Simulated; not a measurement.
# Au3In3Y3, a composed functional: a self-consistent calculation at fixed positions

Program: an electronic-structure code (development build), plane waves with its own PAW datasets. The cell is a known structure type with other elements put in, at an estimated volume, with no exact symmetry. It was generated, and needn't be a real material.

## Input

Lengths are in Å, energies in eV and positions fractional. Keys for the starting density, mixing and convergence are left out.

```yaml
crystal:
  lattice:
    - [3.71266424, 6.40225705, -0.07571421]
    - [-3.97270374, 6.55239132, -0.21867247]
    - [0.07394259, -0.08791065, 3.92544689]
  atoms:
    - { symbol: Au, position: [0.004318, 0.997496, 0.506984] }
    - { symbol: In, position: [0.269553, 0.755607, 0.027766] }
    - { symbol: In, position: [0.73923, 0.029072, 0.943401] }
    - { symbol: In, position: [0.026832, 0.248469, 0.966388] }
    - { symbol: "Y", position: [0.592266, 0.409975, 0.454946] }
    - { symbol: "Y", position: [0.45576, 0.979528, 0.544774] }
    - { symbol: "Y", position: [0.034658, 0.569303, 0.505183] }
    - { symbol: Au, position: [0.337502, 0.347679, 0.996905] }
    - { symbol: Au, position: [0.667303, 0.651877, 0.016709] }
kpoints:
  mp_grid: { grid: [3, 3, 5], shift: [0.5, 0.5, 0.0] }
magnetization:
  spin_polarized: false
scf:
  occupations: { method: fermi_dirac }
  lower_state_search: "off"
hamiltonian:
  pseudopotentials: { kind: paw }
  xc:
    exchange: { pbe: { weight: 1.0, kappa: 1.24, mu: 0.1254 } }
    correlation: pbe
basis:
  ecutwfc: 420
```

## Result

- Free energy: -66932.2873 eV per cell, -7436.9208 eV per atom (its zero depends on the PAW datasets)
- Energy extrapolated to zero smearing: -66932.2395 eV per cell
- Valence electrons: 129
- k-points at the start of the run: 23
- Spin: not polarised

Electrons near each atom are the smooth valence density's integral over a sphere (radii in Å: Au 1.40, In 1.40, Y 1.40). The spheres may overlap, only waves up to 11 Å⁻¹ are summed, and the values aren't ionic charges.

| Atom | Electrons |
|---|---|
| Au 1 | 18.07 |
| In 2 | 11.66 |
| In 3 | 11.72 |
| In 4 | 11.63 |
| Y 5 | 8.95 |
| Y 6 | 8.92 |
| Y 7 | 8.88 |
| Au 8 | 18.08 |
| Au 9 | 17.99 |

Long-wave Fourier components of the smooth valence density, as its integral over the cell times exp(-iG·r), in electrons:

| h k l | d, Å | Re | Im |
|---|---|---|---|
| 0 1 0 | 6.716 | 2.13 | -1.71 |
| 1 0 0 | 6.494 | 1.21 | -1.50 |
| 1 1 0 | 6.469 | 7.33 | 0.07 |
| 0 0 1 | 3.921 | 21.0 | 3.16 |
| 1 -1 0 | 3.838 | 21.8 | 9.03 |
| 1 2 0 | 3.823 | 28.5 | 5.89 |
| 2 1 0 | 3.700 | 22.2 | -5.20 |
| 0 1 -1 | 3.469 | -19.3 | -8.91 |
| 1 1 -1 | 3.420 | -9.15 | 1.22 |
| 1 0 1 | 3.369 | -16.2 | 1.30 |
| 0 2 0 | 3.358 | 7.41 | 0.23 |
| 1 0 -1 | 3.344 | -13.7 | -4.26 |
| 0 1 1 | 3.308 | -11.1 | 5.05 |
| 1 1 1 | 3.289 | -13.5 | -6.02 |

This state isn't known to be the ground state.
